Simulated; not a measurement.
# FeHo6Bi2, a composed functional: a self-consistent calculation at fixed positions

Program: an electronic-structure code (development build), plane waves with its own PAW datasets. The cell is strained, with displaced atoms. It was generated, and needn't be a real material.

## Input

Lengths are in Å, energies in eV and positions fractional. Keys for the starting density, mixing and convergence are left out.

```yaml
crystal:
  lattice:
    - [8.222903, -0.094925, -0.055107]
    - [-4.193659, 7.106684, 0.21731]
    - [-0.027913, 0.110983, 4.302124]
  atoms:
    - { symbol: Fe, position: [0.001673, 0.003063, 0.51176] }
    - { symbol: Ho, position: [0.229131, 0.000367, 0.000541] }
    - { symbol: Ho, position: [0.763732, 0.764303, 0.001354] }
    - { symbol: Ho, position: [0.998646, 0.241816, 0.991494] }
    - { symbol: Ho, position: [0.598642, 0.994273, 0.497652] }
    - { symbol: Ho, position: [0.397304, 0.39741, 0.499622] }
    - { symbol: Ho, position: [0.99283, 0.602215, 0.509908] }
    - { symbol: Bi, position: [0.34516, 0.67606, 0.979341] }
    - { symbol: Bi, position: [0.664953, 0.337736, 0.994878] }
kpoints:
  mp_grid: { grid: [3, 3, 4], shift: [0.5, 0.5, 0.5] }
magnetization:
  spin_polarized: false
scf:
  occupations: { method: fermi_dirac, width: 0.013 }
  lower_state_search: "off"
hamiltonian:
  pseudopotentials: { kind: paw }
  xc: { exchange: { slater: 0.81, pbe: 0.19 }, correlation: lda }
basis:
  ecutwfc: 420
```

## Result

- Free energy: -95690.0234 eV per cell, -10632.2248 eV per atom (its zero depends on the PAW datasets)
- Energy extrapolated to zero smearing: -95689.9302 eV per cell
- Valence electrons: 172
- k-points at the start of the run: 18
- Spin: not polarised

Electrons near each atom are the smooth valence density's integral over a sphere (radii in Å: Fe 1.40, Ho 1.40, Bi 1.40). The spheres may overlap, only waves up to 11 Å⁻¹ are summed, and the values aren't ionic charges.

| Atom | Electrons |
|---|---|
| Fe 1 | 15.55 |
| Ho 2 | 19.06 |
| Ho 3 | 19.07 |
| Ho 4 | 19.03 |
| Ho 5 | 18.97 |
| Ho 6 | 18.97 |
| Ho 7 | 18.96 |
| Bi 8 | 13.09 |
| Bi 9 | 13.09 |

Long-wave Fourier components of the smooth valence density, as its integral over the cell times exp(-iG·r), in electrons:

| h k l | d, Å | Re | Im |
|---|---|---|---|
| 1 -1 0 | 7.173 | 14.2 | -0.26 |
| 0 1 0 | 7.051 | 12.6 | 0.83 |
| 1 0 0 | 7.033 | 12.4 | 1.02 |
| 0 0 1 | 4.297 | 8.01 | 4.21 |
| 1 -2 0 | 4.121 | 0.36 | 6.69 |
| 2 -1 0 | 4.110 | 0.31 | -8.46 |
| 1 1 0 | 4.041 | -1.13 | 2.22 |
| 0 1 1 | 3.758 | 4.17 | -0.75 |
| 1 -1 -1 | 3.749 | 5.80 | 0.74 |
| 1 0 1 | 3.693 | 6.01 | 2.42 |
| 1 0 -1 | 3.642 | 4.18 | -1.70 |
| 1 -1 1 | 3.627 | 3.88 | -0.28 |
| 0 1 -1 | 3.587 | 5.11 | 0.76 |
| 2 -2 0 | 3.587 | 9.68 | -2.39 |

This state isn't known to be the ground state.
